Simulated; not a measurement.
# Nb4O5FK, r2SCAN: a self-consistent calculation at fixed positions

Program: an electronic-structure code (development build), plane waves with its own PAW datasets. The cell matches entry 1520792 of the Crystallography Open Database, at 1.042 times its volume per atom.

## Input

Lengths are in Å, energies in eV and positions fractional. Keys for the starting density, mixing and convergence are left out.

```yaml
crystal:
  lattice:
    - [4.212784, 0.0, 0.0]
    - [0.0, 4.212784, 0.0]
    - [0.0, 0.0, 8.4935]
  atoms:
    - { symbol: Nb, position: [0.5, 0.0, 0.0] }
    - { symbol: Nb, position: [0.0, 0.5, 0.0] }
    - { symbol: O, position: [0.0, 0.0, 0.0] }
    - { symbol: Nb, position: [0.5, 0.5, 0.2396] }
    - { symbol: Nb, position: [0.5, 0.5, 0.7604] }
    - { symbol: F, position: [0.5, 0.5, 0.5] }
    - { symbol: O, position: [0.0, 0.5, 0.252] }
    - { symbol: O, position: [0.5, 0.0, 0.252] }
    - { symbol: O, position: [0.0, 0.5, 0.748] }
    - { symbol: O, position: [0.5, 0.0, 0.748] }
    - { symbol: K, position: [0.0, 0.0, 0.5] }
kpoints:
  mp_grid: { grid: [4, 4, 2], shift: [0.5, 0.5, 0.5] }
magnetization:
  spin_polarized: false
scf:
  occupations: { method: cold, width: 0.0386 }
  lower_state_search: "off"
hamiltonian:
  pseudopotentials: { kind: paw }
  xc: r2scan
basis:
  ecutwfc: 500
```

## Result

- Free energy: -23461.6857 eV per cell, -2132.8805 eV per atom (its zero depends on the PAW datasets)
- Energy extrapolated to zero smearing: -23461.6857 eV per cell
- Valence electrons: 98
- k-points at the start of the run: 3
- Spin: not polarised

Electrons near each atom are the smooth valence density's integral over a sphere (radii in Å: Nb 1.40, O 0.95, F 0.96, K 1.40). The spheres may overlap, only waves up to 11 Å⁻¹ are summed, and the values aren't ionic charges.

| Atom | Electrons |
|---|---|
| Nb 1 | 11.63 |
| Nb 2 | 11.63 |
| O 3 | 5.83 |
| Nb 4 | 11.45 |
| Nb 5 | 11.45 |
| F 6 | 6.75 |
| O 7 | 5.74 |
| O 8 | 5.74 |
| O 9 | 5.74 |
| O 10 | 5.74 |
| K 11 | 7.83 |

Long-wave Fourier components of the smooth valence density, as the integral over the cell of the density times exp(-iG·r), in electrons:

| h k l | d, Å | Re | Im |
|---|---|---|---|
| 0 0 1 | 8.493 | 15.7 | 0.00 |
| 0 0 2 | 4.247 | -2.54 | 0.00 |
| 0 1 0 | 4.213 | -12.7 | 0.00 |
| 1 0 0 | 4.213 | -12.7 | 0.00 |
| 0 1 1 | 3.774 | 3.51 | 0.00 |
| 0 1 -1 | 3.774 | 3.51 | 0.00 |
| 1 0 1 | 3.774 | 3.51 | 0.00 |
| 1 0 -1 | 3.774 | 3.51 | 0.00 |
| 0 1 2 | 2.991 | 16.8 | 0.00 |
| 0 1 -2 | 2.991 | 16.8 | 0.00 |
| 1 0 2 | 2.991 | 16.8 | 0.00 |
| 1 0 -2 | 2.991 | 16.8 | 0.00 |
| 1 1 0 | 2.979 | -2.80 | 0.00 |
| 1 -1 0 | 2.979 | -2.80 | 0.00 |

This state isn't known to be the ground state.
